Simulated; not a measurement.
# TeCuCl6, a composed functional: a self-consistent calculation at fixed positions

Program: an electronic-structure code (development build), plane waves with its own PAW datasets. The cell is a crystal's, with a point defect. It was generated, and needn't be a real material.

## Input

Lengths are in Å, energies in eV and positions fractional. Keys for the starting density, mixing and convergence are left out.

```yaml
crystal:
  lattice:
    - [0.047315, 4.637426, 4.698959]
    - [4.729835, -0.096555, 4.842829]
    - [4.613319, 4.664779, 0.019962]
  atoms:
    - { symbol: Te, position: [0.994054, 0.005918, 0.988345] }
    - { symbol: Cu, position: [0.734888, 0.770656, 0.744943] }
    - { symbol: Cl, position: [0.734946, 0.24824, 0.263324] }
    - { symbol: Cl, position: [0.255338, 0.784695, 0.205184] }
    - { symbol: Cl, position: [0.254889, 0.742369, 0.754931] }
    - { symbol: Cl, position: [0.75651, 0.236512, 0.76653] }
    - { symbol: Cl, position: [0.259859, 0.26977, 0.750976] }
    - { symbol: Cl, position: [0.746313, 0.778491, 0.242749] }
kpoints:
  mp_grid: { grid: [4, 3, 4], shift: [0.0, 0.5, 0.0] }
magnetization:
  spin_polarized: false
scf:
  occupations: { method: gaussian, width: 0.1475 }
  lower_state_search: "off"
hamiltonian:
  pseudopotentials: { kind: paw }
  xc: { exchange: { slater: 0.76, pbe: 0.24 }, correlation: lda }
total_charge: 1
basis:
  ecutwfc: 420
```

## Result

- Free energy: -19802.7113 eV per cell, -2475.3389 eV per atom (its zero depends on the PAW datasets)
- Energy extrapolated to zero smearing: -19802.6991 eV per cell
- Valence electrons: 76
- k-points at the start of the run: 26
- Spin: not polarised

Electrons near each atom are the smooth valence density's integral over a sphere (radii in Å: Te 1.40, Cu 1.40, Cl 1.28). The spheres may overlap, only waves up to 11 Å⁻¹ are summed, and the values aren't ionic charges.

| Atom | Electrons |
|---|---|
| Te 1 | 14.48 |
| Cu 2 | 17.64 |
| Cl 3 | 6.12 |
| Cl 4 | 6.21 |
| Cl 5 | 6.16 |
| Cl 6 | 6.27 |
| Cl 7 | 6.07 |
| Cl 8 | 6.20 |

Long-wave Fourier components of the smooth valence density, as its integral over the cell times exp(-iG·r), in electrons:

| h k l | d, Å | Re | Im |
|---|---|---|---|
| 0 1 0 | 5.566 | 17.1 | 16.2 |
| 1 1 1 | 5.417 | 13.1 | -16.1 |
| 0 0 1 | 5.385 | 14.5 | 18.1 |
| 1 0 0 | 5.346 | 10.2 | 17.3 |
| 1 1 0 | 4.758 | 5.77 | 1.98 |
| 1 0 1 | 4.698 | 6.09 | -1.56 |
| 0 1 1 | 4.646 | 5.59 | 1.26 |
| 0 1 -1 | 3.387 | 17.6 | -0.33 |
| 1 2 1 | 3.383 | 17.2 | -0.12 |
| 1 -1 0 | 3.327 | 16.6 | 4.93 |
| 2 1 1 | 3.300 | 16.9 | 4.54 |
| 1 1 2 | 3.280 | 17.1 | 0.74 |
| 1 0 -1 | 3.268 | 16.8 | -0.70 |
| 1 2 0 | 2.912 | 8.65 | -14.7 |

This state isn't known to be the ground state.
